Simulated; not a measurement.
# BeSe, a composed functional: a self-consistent calculation at fixed positions

Program: an electronic-structure code (development build), plane waves with its own PAW datasets. The cell is a known structure type with other elements put in, at an estimated volume. It was generated, and needn't be a real material.

## Input

Lengths are in Å, energies in eV and positions fractional. Keys for the starting density, mixing and convergence are left out.

```yaml
crystal:
  lattice:
    - [0.0, 2.547171, 2.547171]
    - [2.547171, 0.0, 2.547171]
    - [2.547171, 2.547171, 0.0]
  atoms:
    - { symbol: Be, position: [0.0, 0.0, 0.0] }
    - { symbol: Se, position: [0.25, 0.25, 0.25] }
kpoints:
  mp_grid: { grid: [6, 6, 6], shift: [0.0, 0.0, 0.0] }
magnetization:
  spin_polarized: false
scf:
  occupations: { method: fermi_dirac }
  lower_state_search: "off"
hamiltonian:
  pseudopotentials: { kind: paw }
  xc: { exchange: r2scan, correlation: pbe }
basis:
  ecutwfc: 500
```

## Result

- Free energy: -5573.0675 eV per cell, -2786.5337 eV per atom (its zero depends on the PAW datasets)
- Energy extrapolated to zero smearing: -5573.0675 eV per cell
- Valence electrons: 18
- k-points at the start of the run: 16
- Spin: not polarised

Electrons near each atom are the smooth valence density's integral over a sphere (radii in Å: Be 1.31, Se 1.40). The spheres may overlap, only waves up to 11 Å⁻¹ are summed, and the values aren't ionic charges.

| Atom | Electrons |
|---|---|
| Be 1 | 2.21 |
| Se 2 | 15.35 |

Long-wave Fourier components of the smooth valence density, as its integral over the cell times exp(-iG·r), in electrons:

| h k l | d, Å | Re | Im |
|---|---|---|---|
| 0 0 1 | 2.941 | 0.52 | -10.8 |
| 0 1 0 | 2.941 | 0.52 | -10.8 |
| 1 0 0 | 2.941 | 0.52 | -10.8 |
| 1 1 1 | 2.941 | 0.52 | 10.8 |
| 0 1 1 | 2.547 | -9.40 | 0.00 |
| 1 0 1 | 2.547 | -9.40 | 0.00 |
| 1 1 0 | 2.547 | -9.40 | 0.00 |
| 0 1 -1 | 1.801 | 6.91 | 0.00 |
| 1 0 -1 | 1.801 | 6.91 | 0.00 |
| 1 1 2 | 1.801 | 6.91 | 0.00 |
| 1 2 1 | 1.801 | 6.91 | 0.00 |
| 1 -1 0 | 1.801 | 6.91 | 0.00 |
| 2 1 1 | 1.801 | 6.91 | 0.00 |
| 0 1 2 | 1.536 | -0.12 | 5.70 |

This state isn't known to be the ground state.
